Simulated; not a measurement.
# IrSbHf, a composed functional: a self-consistent calculation at fixed positions

Program: an electronic-structure code (development build), plane waves with its own PAW datasets. The cell is a known structure type with other elements put in, at an estimated volume. It was generated, and needn't be a real material.

## Input

Lengths are in Å, energies in eV and positions fractional. Keys for the starting density, mixing and convergence are left out.

```yaml
crystal:
  lattice:
    - [0.0, 3.17478, 3.17478]
    - [3.17478, 0.0, 3.17478]
    - [3.17478, 3.17478, 0.0]
  atoms:
    - { symbol: Ir, position: [0.25, 0.25, 0.25] }
    - { symbol: Sb, position: [0.0, 0.0, 0.0] }
    - { symbol: Hf, position: [0.5, 0.5, 0.5] }
kpoints:
  mp_grid: { grid: [3, 3, 3], shift: [0, 0, 0] }
magnetization:
  spin_polarized: false
scf:
  occupations: { method: fermi_dirac }
hamiltonian:
  pseudopotentials: { kind: paw }
  xc:
    exchange: pbe
    correlation: pbe
    exx: { coeff: 0.433, omega: 0.215 }
basis:
  ecutwfc: 420
```

## Result

The hybrid ran on the mesh above. Its free energy and density were then corrected to a 5×5×5 mesh, by adding the change that a PBE run showed between the two meshes.

- Free energy: -34155.8950 eV per cell, -11385.2983 eV per atom (its zero depends on the PAW datasets)
- Valence electrons: 58
- k-points at the start of the run: 4
- Spin: not polarised

Electrons near each atom are the smooth valence density's integral over a sphere (radii in Å: Ir 1.40, Sb 1.40, Hf 1.40). The spheres may overlap, only waves up to 11 Å⁻¹ are summed, and the values aren't ionic charges.

| Atom | Electrons |
|---|---|
| Ir 1 | 16.31 |
| Sb 2 | 13.24 |
| Hf 3 | 23.90 |

Long-wave Fourier components of the smooth valence density, as its integral over the cell times exp(-iG·r), in electrons:

| h k l | d, Å | Re | Im |
|---|---|---|---|
| 0 0 1 | 3.666 | -9.15 | -11.9 |
| 0 1 0 | 3.666 | -9.15 | -11.9 |
| 1 0 0 | 3.666 | -9.15 | -11.9 |
| 1 1 1 | 3.666 | -9.15 | 11.9 |
| 0 1 1 | 3.175 | 16.6 | 0.00 |
| 1 0 1 | 3.175 | 16.6 | 0.00 |
| 1 1 0 | 3.175 | 16.6 | 0.00 |
| 0 1 -1 | 2.245 | 27.2 | 0.00 |
| 1 0 -1 | 2.245 | 27.2 | 0.00 |
| 1 1 2 | 2.245 | 27.2 | 0.00 |
| 1 2 1 | 2.245 | 27.2 | 0.00 |
| 1 -1 0 | 2.245 | 27.2 | 0.00 |
| 2 1 1 | 2.245 | 27.2 | 0.00 |
| 0 1 2 | 1.915 | -5.95 | 5.04 |

This state isn't known to be the ground state.
